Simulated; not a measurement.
# FeSc3C4, r2SCAN: a self-consistent calculation at fixed positions

Program: an electronic-structure code (development build), plane waves with its own PAW datasets. The cell is a slab in vacuum. It was generated, and needn't be a real material.

## Input

Lengths are in Å, energies in eV and positions fractional. Keys for the starting density, mixing and convergence are left out.

```yaml
crystal:
  lattice:
    - [4.453032, 0.0, 0.0]
    - [-2.230712, -6.236996, 0.0]
    - [0.0, 0.0, 19.65335574]
  atoms:
    - { symbol: Fe, position: [0.047671, 0.098463, 0.51843688] }
    - { symbol: Sc, position: [0.512033, 0.020239, 0.43249612] }
    - { symbol: Sc, position: [0.254197, 0.520848, 0.56750389] }
    - { symbol: Sc, position: [0.830193, 0.668761, 0.46342356] }
    - { symbol: C, position: [0.258006, 0.863606, 0.53688591] }
    - { symbol: C, position: [0.60048, 0.858214, 0.53601552] }
    - { symbol: C, position: [0.831669, 0.324905, 0.49443169] }
    - { symbol: C, position: [0.509541, 0.325464, 0.49519322] }
kpoints:
  mp_grid: { grid: [4, 3, 1], shift: [0.5, 0.5, 0.0] }
magnetization:
  spin_polarized: false
scf:
  occupations: { method: fermi_dirac }
  lower_state_search: "off"
hamiltonian:
  pseudopotentials: { kind: paw }
  xc: r2scan
efield:
  axis: 3
  dipole_correction: true
basis:
  ecutwfc: 500
```

## Result

- Free energy: -11909.1658 eV per cell, -1488.6457 eV per atom (its zero depends on the PAW datasets)
- Energy extrapolated to zero smearing: -11909.0449 eV per cell
- Valence electrons: 65
- k-points at the start of the run: 6
- Spin: not polarised

Electrons near each atom are the smooth valence density's integral over a sphere (radii in Å: Fe 1.40, Sc 1.40, C 1.06). The spheres may overlap, only waves up to 11 Å⁻¹ are summed, and the values aren't ionic charges.

| Atom | Electrons |
|---|---|
| Fe 1 | 15.90 |
| Sc 2 | 9.52 |
| Sc 3 | 9.56 |
| Sc 4 | 9.60 |
| C 5 | 3.83 |
| C 6 | 3.84 |
| C 7 | 4.01 |
| C 8 | 3.98 |

Long-wave Fourier components of the smooth valence density, as its integral over the cell times exp(-iG·r), in electrons:

| h k l | d, Å | Re | Im |
|---|---|---|---|
| 0 0 1 | 19.653 | -61.7 | 0.89 |
| 0 0 2 | 9.827 | 52.5 | -1.93 |
| 0 0 3 | 6.551 | -40.0 | 3.04 |
| 0 1 0 | 6.237 | 8.97 | -1.10 |
| 0 1 1 | 5.945 | -8.29 | -2.21 |
| 0 1 -1 | 5.945 | -9.18 | 5.19 |
| 0 1 2 | 5.266 | 7.25 | 3.56 |
| 0 1 -2 | 5.266 | 9.04 | -8.60 |
| 0 0 4 | 4.913 | 26.7 | -3.99 |
| 0 1 3 | 4.517 | -5.91 | -2.43 |
| 0 1 -3 | 4.517 | -8.78 | 10.1 |
| 1 -1 0 | 4.195 | 4.00 | 3.45 |
| 1 0 0 | 4.193 | 4.52 | -2.75 |
| 1 -1 1 | 4.102 | -10.1 | -0.18 |

This state isn't known to be the ground state.
